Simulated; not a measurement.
# Se12Cu2Pt2, r2SCAN: a self-consistent calculation at fixed positions

Program: an electronic-structure code (development build), plane waves with its own PAW datasets. The cell is a known structure type with other elements put in, then strained and with its atoms displaced. It was generated, and needn't be a real material.

## Input

Lengths are in Å, energies in eV and positions fractional. Keys for the starting density, mixing and convergence are left out.

```yaml
crystal:
  lattice:
    - [2.885514, 5.390009, -0.020476]
    - [-6.175328, 0.170914, 0.022343]
    - [-2.944206, -1.696314, 12.024791]
  atoms:
    - { symbol: Se, position: [0.353066, 0.251942, 0.124046] }
    - { symbol: Se, position: [0.630134, 0.735168, 0.871714] }
    - { symbol: Cu, position: [0.99535, 0.988478, 0.995443] }
    - { symbol: Cu, position: [0.498765, 0.490579, 0.499708] }
    - { symbol: Se, position: [0.707168, 0.968462, 0.116756] }
    - { symbol: Se, position: [0.292205, 0.041184, 0.877179] }
    - { symbol: Se, position: [0.466123, 0.858883, 0.38141] }
    - { symbol: Se, position: [0.533501, 0.145398, 0.62223] }
    - { symbol: Se, position: [0.991139, 0.561212, 0.133079] }
    - { symbol: Se, position: [0.981426, 0.405543, 0.863612] }
    - { symbol: Se, position: [0.088092, 0.199589, 0.367706] }
    - { symbol: Se, position: [0.918012, 0.800911, 0.635895] }
    - { symbol: Se, position: [0.756907, 0.506561, 0.379983] }
    - { symbol: Se, position: [0.24542, 0.511321, 0.627085] }
    - { symbol: Pt, position: [0.745832, 0.232801, 0.238029] }
    - { symbol: Pt, position: [0.276292, 0.766069, 0.751842] }
kpoints:
  mp_grid: { grid: [4, 4, 2], shift: [0.0, 0.0, 0.0] }
magnetization:
  spin_polarized: false
scf:
  occupations: { method: cold, width: 0.079 }
  lower_state_search: "off"
hamiltonian:
  pseudopotentials: { kind: paw }
  xc: r2scan
basis:
  ecutwfc: 500
```

## Result

- Free energy: -104067.0510 eV per cell, -6504.1907 eV per atom (its zero depends on the PAW datasets)
- Energy extrapolated to zero smearing: -104067.0514 eV per cell
- Valence electrons: 266
- k-points at the start of the run: 20
- Spin: not polarised

Electrons near each atom are the smooth valence density's integral over a sphere (radii in Å: Se 1.40, Cu 1.40, Pt 1.40). The spheres may overlap, only waves up to 11 Å⁻¹ are summed, and the values aren't ionic charges.

| Atom | Electrons |
|---|---|
| Se 1 | 14.78 |
| Se 2 | 14.89 |
| Cu 3 | 18.44 |
| Cu 4 | 18.55 |
| Se 5 | 14.86 |
| Se 6 | 14.77 |
| Se 7 | 14.71 |
| Se 8 | 14.78 |
| Se 9 | 14.97 |
| Se 10 | 14.73 |
| Se 11 | 14.82 |
| Se 12 | 14.80 |
| Se 13 | 14.75 |
| Se 14 | 14.88 |
| Pt 15 | 17.26 |
| Pt 16 | 17.25 |

Long-wave Fourier components of the smooth valence density, as its integral over the cell times exp(-iG·r), in electrons:

| h k l | d, Å | Re | Im |
|---|---|---|---|
| 0 0 1 | 12.011 | 1.12 | 2.46 |
| 0 0 2 | 6.005 | 0.90 | -0.88 |
| 0 1 0 | 5.462 | 2.51 | -1.91 |
| 1 0 0 | 5.407 | -2.68 | 1.49 |
| 0 1 1 | 5.280 | -2.13 | -1.65 |
| 1 0 -1 | 5.229 | 0.72 | 5.06 |
| 1 -1 -1 | 5.171 | -4.71 | 1.48 |
| 1 -1 0 | 5.025 | -1.05 | 0.48 |
| 0 1 -1 | 4.713 | 76.1 | -2.20 |
| 1 0 1 | 4.678 | 72.1 | 0.27 |
| 1 -1 -2 | 4.515 | 68.6 | -8.85 |
| 0 1 2 | 4.381 | -4.88 | 1.03 |
| 1 0 -2 | 4.352 | -4.12 | 1.48 |
| 1 -1 1 | 4.238 | 3.82 | 1.35 |

This state isn't known to be the ground state.
